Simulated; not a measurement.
# Rh2YGe2, a composed functional: a self-consistent calculation at fixed positions

Program: an electronic-structure code (development build), plane waves with its own PAW datasets. The cell is a known structure type with other elements put in, then strained and with its atoms displaced. It was generated, and needn't be a real material.

## Input

Lengths are in Å, energies in eV and positions fractional. Keys for the starting density, mixing and convergence are left out.

```yaml
crystal:
  lattice:
    - [0.042541, 4.017502, -0.04288]
    - [4.122526, 0.042541, 0.015827]
    - [2.063059, 2.082782, -4.944341]
  atoms:
    - { symbol: Rh, position: [0.737001, 0.166884, 0.553153] }
    - { symbol: Rh, position: [0.209924, 0.741565, 0.483454] }
    - { symbol: "Y", position: [0.947591, 0.962047, 0.065986] }
    - { symbol: Ge, position: [0.324976, 0.300877, 0.283264] }
    - { symbol: Ge, position: [0.619321, 0.607821, 0.754808] }
kpoints:
  mp_grid: { grid: [5, 5, 4], shift: [0.0, 0.0, 0.0] }
magnetization:
  spin_polarized: false
scf:
  occupations: { method: fermi_dirac }
  lower_state_search: "off"
hamiltonian:
  pseudopotentials: { kind: paw }
  xc: { exchange: slater, correlation: pbe }
basis:
  ecutwfc: 420
```

## Result

- Free energy: -24522.8090 eV per cell, -4904.5618 eV per atom (its zero depends on the PAW datasets)
- Energy extrapolated to zero smearing: -24522.7665 eV per cell
- Valence electrons: 73
- k-points at the start of the run: 51
- Spin: not polarised

Electrons near each atom are the smooth valence density's integral over a sphere (radii in Å: Rh 1.40, Y 1.40, Ge 1.40). The spheres may overlap, only waves up to 11 Å⁻¹ are summed, and the values aren't ionic charges.

| Atom | Electrons |
|---|---|
| Rh 1 | 16.85 |
| Rh 2 | 16.89 |
| Y 3 | 8.94 |
| Ge 4 | 13.93 |
| Ge 5 | 13.83 |

Long-wave Fourier components of the smooth valence density, as its integral over the cell times exp(-iG·r), in electrons:

| h k l | d, Å | Re | Im |
|---|---|---|---|
| 0 0 1 | 4.930 | -22.3 | 0.18 |
| 0 1 0 | 3.814 | 0.28 | -0.27 |
| 0 1 1 | 3.792 | -10.3 | -4.03 |
| 1 0 1 | 3.748 | -17.0 | -1.84 |
| 1 0 0 | 3.692 | -4.52 | 0.19 |
| 1 1 1 | 2.907 | 2.75 | 0.03 |
| 1 -1 0 | 2.847 | 4.20 | 0.70 |
| 0 1 -1 | 2.580 | 9.96 | 5.49 |
| 1 0 2 | 2.571 | 25.8 | -3.44 |
| 0 1 2 | 2.559 | 12.2 | -1.99 |
| 1 0 -1 | 2.517 | 19.4 | 7.73 |
| 1 1 2 | 2.515 | 23.1 | 3.31 |
| 1 1 0 | 2.494 | 14.4 | 7.50 |
| 1 -1 1 | 2.488 | 16.4 | -4.32 |

This state isn't known to be the ground state.
